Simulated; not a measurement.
# Rh2Te4, revPBE: a self-consistent calculation at fixed positions

Program: an electronic-structure code (development build), plane waves with its own PAW datasets. The cell is a known structure type with other elements put in, at an estimated volume. It was generated, and needn't be a real material.

## Input

Lengths are in Å, energies in eV and positions fractional. Keys for the starting density, mixing and convergence are left out.

```yaml
crystal:
  lattice:
    - [2.01131883, 3.48370538, 0.0]
    - [-4.02263766, 6.96741077, 0.0]
    - [0.0, 0.0, 5.10859628]
  atoms:
    - { symbol: Rh, position: [0.0, 0.0, 0.0], spin: 1, spin_axis: [0.42101, 0.54617, -0.72419] }
    - { symbol: Rh, position: [0.0, 0.5, 0.0], spin: 1, spin_axis: [0.76223, 0.0689, 0.64363] }
    - { symbol: Te, position: [0.33333, 0.16667, 0.25] }
    - { symbol: Te, position: [0.33333, 0.66667, 0.25] }
    - { symbol: Te, position: [0.66667, 0.33333, 0.75] }
    - { symbol: Te, position: [0.66667, 0.83333, 0.75] }
kpoints:
  mp_grid: { grid: [5, 3, 4], shift: [0.0, 0.0, 0.0] }
magnetization:
  noncollinear: true
  spin_orbit: false
scf:
  occupations: { method: fermi_dirac, width: 0.0609 }
hamiltonian:
  pseudopotentials: { kind: paw }
  xc: revpbe
basis:
  ecutwfc: 420
```

## Result

- Free energy: -40763.5492 eV per cell, -6793.9249 eV per atom (its zero depends on the PAW datasets)
- Energy extrapolated to zero smearing: -40763.5296 eV per cell
- Valence electrons: 98
- k-points at the start of the run: 31
- Spin: spinor wavefunctions, with every site's spin moment under 0.01 μB

Electrons near each atom are the smooth valence density's integral over a sphere (radii in Å: Rh 1.40, Te 1.40). The spheres may overlap, only waves up to 11 Å⁻¹ are summed, and the values aren't ionic charges.

| Atom | Electrons |
|---|---|
| Rh 1 | 16.46 |
| Rh 2 | 16.46 |
| Te 3 | 14.12 |
| Te 4 | 14.12 |
| Te 5 | 14.12 |
| Te 6 | 14.12 |

Long-wave Fourier components of the smooth valence density, as its integral over the cell times exp(-iG·r), in electrons:

| h k l | d, Å | Re | Im |
|---|---|---|---|
| 0 0 1 | 5.109 | 28.7 | 0.00 |
| 0 2 0 | 3.484 | 3.01 | 0.00 |
| 1 0 0 | 3.484 | 3.02 | 0.00 |
| 1 2 0 | 3.484 | 3.01 | 0.00 |
| 0 2 1 | 2.878 | -10.5 | 0.00 |
| 0 2 -1 | 2.878 | 51.9 | 0.00 |
| 1 0 1 | 2.878 | -10.5 | 0.00 |
| 1 0 -1 | 2.878 | 51.9 | 0.00 |
| 1 2 1 | 2.878 | 51.8 | 0.00 |
| 1 2 -1 | 2.878 | -10.5 | 0.00 |
| 0 0 2 | 2.554 | -13.7 | 0.00 |
| 0 2 2 | 2.060 | 26.4 | 0.00 |
| 0 2 -2 | 2.060 | 26.3 | 0.00 |
| 1 0 2 | 2.060 | 26.4 | 0.00 |

This state isn't known to be the ground state.
